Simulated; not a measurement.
# Rb3BrN, a composed functional: a self-consistent calculation at fixed positions

Program: an electronic-structure code (development build), plane waves with its own PAW datasets. The cell is a known structure type with other elements put in, at an estimated volume, with no exact symmetry. It was generated, and needn't be a real material.

## Input

Lengths are in Å, energies in eV and positions fractional. Keys for the starting density, mixing and convergence are left out.

```yaml
crystal:
  lattice:
    - [5.28427346, 0.03672536, 0.03930897]
    - [0.03672536, 5.57277785, 0.01376806]
    - [0.03930897, 0.01376806, 5.44492225]
  atoms:
    - { symbol: Rb, position: [0.456031, 0.476903, 0.997531] }
    - { symbol: Rb, position: [0.007689, 0.516558, 0.50591] }
    - { symbol: Rb, position: [0.539937, 0.001671, 0.579019] }
    - { symbol: Br, position: [0.01371, 0.009751, 0.965827] }
    - { symbol: "N", position: [0.504198, 0.464229, 0.504499] }
kpoints:
  mp_grid: { grid: [4, 3, 4], shift: [0.0, 0.0, 0.5] }
magnetization:
  spin_polarized: false
scf:
  occupations: { method: cold, width: 0.1513 }
  lower_state_search: "off"
hamiltonian:
  pseudopotentials: { kind: paw }
  xc: { exchange: r2scan, correlation: pbe }
basis:
  ecutwfc: 500
```

## Result

- Free energy: -13011.5657 eV per cell, -2602.3131 eV per atom (its zero depends on the PAW datasets)
- Energy extrapolated to zero smearing: -13011.5612 eV per cell
- Valence electrons: 39
- k-points at the start of the run: 24
- Spin: not polarised

Electrons near each atom are the smooth valence density's integral over a sphere (radii in Å: Rb 1.40, Br 1.40, N 1.02). The spheres may overlap, only waves up to 11 Å⁻¹ are summed, and the values aren't ionic charges.

| Atom | Electrons |
|---|---|
| Rb 1 | 7.53 |
| Rb 2 | 7.54 |
| Rb 3 | 7.53 |
| Br 4 | 6.13 |
| N 5 | 4.58 |

Long-wave Fourier components of the smooth valence density, as its integral over the cell times exp(-iG·r), in electrons:

| h k l | d, Å | Re | Im |
|---|---|---|---|
| 0 1 0 | 5.572 | -6.01 | -1.78 |
| 0 0 1 | 5.444 | -5.54 | 4.94 |
| 1 0 0 | 5.284 | -5.79 | -0.83 |
| 0 1 1 | 3.904 | 3.74 | 2.51 |
| 0 1 -1 | 3.885 | 3.56 | -3.78 |
| 1 1 0 | 3.860 | 2.81 | 4.68 |
| 1 0 1 | 3.820 | 1.90 | -4.48 |
| 1 -1 0 | 3.808 | 3.13 | 0.55 |
| 1 0 -1 | 3.764 | 2.93 | -1.26 |
| 1 1 1 | 3.170 | 11.3 | -2.42 |
| 1 -1 1 | 3.131 | 11.6 | -0.65 |
| 1 1 -1 | 3.128 | 12.1 | 0.37 |
| 1 -1 -1 | 3.110 | 12.5 | 2.08 |
| 0 2 0 | 2.786 | 16.4 | 1.33 |

This state isn't known to be the ground state.
